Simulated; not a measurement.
# O2NaCu, a composed functional +U: a self-consistent calculation at fixed positions

Program: an electronic-structure code (development build), plane waves with its own PAW datasets. The cell is strained, with displaced atoms. It was generated, and needn't be a real material.

## Input

Lengths are in Å, energies in eV and positions fractional. Keys for the starting density, mixing and convergence are left out.

```yaml
crystal:
  lattice:
    - [2.716453, -0.009092, 0.012196]
    - [1.340514, 5.188848, 0.014606]
    - [1.370974, -0.03262, 3.142986]
  atoms:
    - { symbol: O, position: [0.467131, 0.229564, 0.908475] }
    - { symbol: O, position: [0.579323, 0.771104, 0.090209] }
    - { symbol: Na, position: [0.020354, 0.499252, 0.493435] }
    - { symbol: Cu, position: [0.00121, 0.00676, 0.003684] }
kpoints:
  mp_grid: { grid: [7, 4, 6], shift: [0.5, 0.0, 0.0] }
magnetization:
  spin_polarized: false
scf:
  occupations: { method: methfessel_paxton, width: 0.1282 }
  lower_state_search: "off"
hamiltonian:
  pseudopotentials: { kind: paw }
  xc: { exchange: { rpw86: 0.38, slater: 0.62 }, correlation: lda }
  hubbard:
    projectors: all-electron-ortho-atomic
    sites: [{ species: Cu, l: d, u_eff: 2.85 }]
basis:
  ecutwfc: 420
```

## Result

- Free energy: -9215.3170 eV per cell, -2303.8293 eV per atom (its zero depends on the PAW datasets)
- Energy extrapolated to zero smearing: -9215.3170 eV per cell
- Valence electrons: 40
- k-points at the start of the run: 86
- Spin: not polarised

Electrons near each atom are the smooth valence density's integral over a sphere (radii in Å: O 0.95, Na 1.40, Cu 1.40). The spheres may overlap, only waves up to 11 Å⁻¹ are summed, and the values aren't ionic charges.

| Atom | Electrons |
|---|---|
| O 1 | 5.68 |
| O 2 | 5.63 |
| Na 3 | 8.53 |
| Cu 4 | 19.93 |

Eigenvalues of the Hubbard occupation matrices (for one spin):

- Cu 4 3d: 0.65 0.98 0.99 1.00 1.00

Long-wave Fourier components of the smooth valence density, as its integral over the cell times exp(-iG·r), in electrons:

| h k l | d, Å | Re | Im |
|---|---|---|---|
| 0 1 0 | 5.193 | 10.5 | -0.76 |
| 0 0 1 | 3.137 | 15.5 | -0.58 |
| 0 1 -1 | 2.694 | 16.5 | -0.48 |
| 0 1 1 | 2.676 | 25.1 | -0.60 |
| 0 2 0 | 2.597 | 11.8 | -1.05 |
| 1 0 1 | 2.436 | 2.39 | 0.76 |
| 1 1 1 | 2.426 | 12.4 | -0.49 |
| 1 0 0 | 2.419 | 11.9 | 0.16 |
| 1 1 0 | 2.415 | 3.46 | 0.62 |
| 1 -1 1 | 2.036 | 21.4 | -0.99 |
| 1 -1 0 | 2.022 | 7.49 | 0.90 |
| 1 2 1 | 2.018 | 8.33 | -1.25 |
| 1 2 0 | 2.016 | 21.7 | -2.45 |
| 0 2 -1 | 2.007 | 0.32 | -0.48 |

This state isn't known to be the ground state.
